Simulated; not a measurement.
# O6Cr2, r2SCAN with spin-orbit coupling: a self-consistent calculation at fixed positions

Program: an electronic-structure code (development build), plane waves with its own PAW datasets. The cell is strained, with displaced atoms. It was generated, and needn't be a real material.

## Input

Lengths are in Å, energies in eV and positions fractional. Keys for the starting density, mixing and convergence are left out.

```yaml
crystal:
  lattice:
    - [2.34157329, 4.21240116, -0.00178089]
    - [2.50142374, -4.30186286, -0.05926872]
    - [0.07321109, -0.03858275, -5.82654098]
  atoms:
    - { symbol: O, position: [0.13754465, 0.45680599, 0.73794908] }
    - { symbol: O, position: [0.47188382, 0.14583118, 0.2625293] }
    - { symbol: Cr, position: [0.91632928, 0.08682738, 0.73534478], spin: 3, spin_axis: [0.01256, -0.00662, -0.9999] }
    - { symbol: Cr, position: [0.08119204, 0.89414281, 0.24111915], spin: -3, spin_axis: [0.01256, -0.00662, -0.9999] }
    - { symbol: O, position: [0.8868493, 0.85685122, 0.9806308] }
    - { symbol: O, position: [0.88203219, 0.88515357, 0.50715201] }
    - { symbol: O, position: [0.64648688, 0.20287881, 0.75718609] }
    - { symbol: O, position: [0.21902565, 0.64027939, 0.2409839] }
kpoints:
  mp_grid: { grid: [4, 4, 3], shift: [0.0, 0.0, 0.5] }
magnetization:
  noncollinear: true
  spin_orbit: true
scf:
  occupations: { method: fermi_dirac }
hamiltonian:
  pseudopotentials: { kind: paw_fr }
  xc: r2scan
basis:
  ecutwfc: 500
```

## Result

- Free energy: -10168.0215 eV per cell, -1271.0027 eV per atom (its zero depends on the PAW datasets)
- Energy extrapolated to zero smearing: -10168.0014 eV per cell
- Valence electrons: 64
- k-points at the start of the run: 48
- Spin: spinor wavefunctions
- Total spin moment of the cell: about (0.0, 0.0, 0.0) μB

Electrons near each atom are the smooth valence density's integral over a sphere (radii in Å: O 0.95, Cr 1.40). The spheres may overlap, only waves up to 11 Å⁻¹ are summed, and the values aren't ionic charges. The spin moments are the program's own, under a smooth weight round each atom that overlaps its neighbours', so an atom can show some of a neighbour's spin and they needn't add up to the total.

| Atom | Electrons | Spin moment (x, y, z), μB |
|---|---|---|
| O 1 | 5.64 | 0.00, 0.00, 0.00 |
| O 2 | 5.56 | 0.00, 0.00, 0.00 |
| Cr 3 | 16.43 | 0.00, 0.00, 0.01 |
| Cr 4 | 15.56 | 0.00, 0.00, 0.02 |
| O 5 | 5.74 | 0.00, 0.00, 0.00 |
| O 6 | 5.81 | 0.00, 0.00, 0.00 |
| O 7 | 5.56 | 0.00, 0.00, -0.01 |
| O 8 | 5.51 | 0.00, 0.00, -0.01 |

Long-wave Fourier components of the smooth valence density, as the integral over the cell of the density times exp(-iG·r), in electrons:

| h k l | d, Å | Re | Im |
|---|---|---|---|
| 0 0 1 | 5.825 | -0.75 | 0.94 |
| 0 1 0 | 4.275 | 21.3 | 2.11 |
| 1 -1 0 | 4.255 | 5.60 | -0.61 |
| 1 0 0 | 4.141 | 22.4 | 1.20 |
| 0 1 1 | 3.494 | 15.5 | -0.09 |
| 1 -1 -1 | 3.457 | 21.8 | -3.87 |
| 1 -1 1 | 3.415 | -22.6 | -0.63 |
| 0 1 -1 | 3.401 | -17.2 | 3.62 |
| 1 0 1 | 3.400 | -16.1 | 3.84 |
| 1 0 -1 | 3.352 | 15.6 | -4.97 |
| 0 0 2 | 2.912 | -26.1 | -2.07 |
| 1 -2 0 | 2.488 | 8.01 | -15.1 |
| 0 1 2 | 2.439 | -4.80 | 8.90 |
| 1 1 0 | 2.420 | 14.5 | 18.9 |

This state isn't known to be the ground state.
